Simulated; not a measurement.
# In4Li2Ru2, PBE: a self-consistent calculation at fixed positions

Program: an electronic-structure code (development build), plane waves with its own PAW datasets. The cell is disordered. It was generated, and needn't be a real material.

## Input

Lengths are in Å, energies in eV and positions fractional. Keys for the starting density, mixing and convergence are left out.

```yaml
crystal:
  lattice:
    - [5.369622, 0.697883, 0.152694]
    - [-0.418124, 5.469354, -0.616518]
    - [-0.152548, -0.003263, 5.129309]
  atoms:
    - { symbol: In, position: [0.663805, 0.748541, 0.817066] }
    - { symbol: In, position: [0.454517, 0.308748, 0.692915] }
    - { symbol: In, position: [0.059377, 0.030986, 0.772196] }
    - { symbol: In, position: [0.787112, 0.367674, 0.09858] }
    - { symbol: Li, position: [0.399226, 0.102374, 0.132709] }
    - { symbol: Li, position: [0.998752, 0.446681, 0.562696] }
    - { symbol: Ru, position: [0.346668, 0.719697, 0.397975] }
    - { symbol: Ru, position: [0.81362, 0.90234, 0.316105] }
kpoints:
  mp_grid: { grid: [4, 4, 4], shift: [0.0, 0.5, 0.5] }
magnetization:
  spin_polarized: false
scf:
  occupations: { method: fermi_dirac, width: 0.0151 }
  lower_state_search: "off"
hamiltonian:
  pseudopotentials: { kind: paw }
  xc: pbe
basis:
  ecutwfc: 420
```

## Result

- Free energy: -34554.9581 eV per cell, -4319.3698 eV per atom (its zero depends on the PAW datasets)
- Energy extrapolated to zero smearing: -34554.9566 eV per cell
- Valence electrons: 90
- k-points at the start of the run: 32
- Spin: not polarised

Electrons near each atom are the smooth valence density's integral over a sphere (radii in Å: In 1.40, Li 1.40, Ru 1.40). The spheres may overlap, only waves up to 11 Å⁻¹ are summed, and the values aren't ionic charges.

| Atom | Electrons |
|---|---|
| In 1 | 11.70 |
| In 2 | 11.61 |
| In 3 | 11.67 |
| In 4 | 11.61 |
| Li 5 | 2.99 |
| Li 6 | 2.95 |
| Ru 7 | 14.85 |
| Ru 8 | 14.92 |

Long-wave Fourier components of the smooth valence density, as its integral over the cell times exp(-iG·r), in electrons:

| h k l | d, Å | Re | Im |
|---|---|---|---|
| 0 1 0 | 5.480 | 7.56 | 9.66 |
| 1 0 0 | 5.410 | -5.33 | 12.6 |
| 0 0 1 | 5.100 | -6.10 | 2.62 |
| 0 1 -1 | 3.957 | -11.7 | -11.1 |
| 1 1 0 | 3.949 | 10.0 | -2.12 |
| 1 -1 0 | 3.758 | 13.3 | 4.52 |
| 1 0 1 | 3.719 | 11.1 | 9.75 |
| 1 0 -1 | 3.704 | -2.48 | 16.3 |
| 0 1 1 | 3.544 | 7.66 | -10.8 |
| 1 1 -1 | 3.245 | -8.54 | -6.24 |
| 1 -1 1 | 3.145 | 8.99 | 9.15 |
| 1 1 1 | 3.013 | -0.95 | -14.0 |
| 1 -1 -1 | 2.918 | -8.23 | -25.9 |
| 0 2 0 | 2.740 | -9.66 | 13.2 |

This state isn't known to be the ground state.
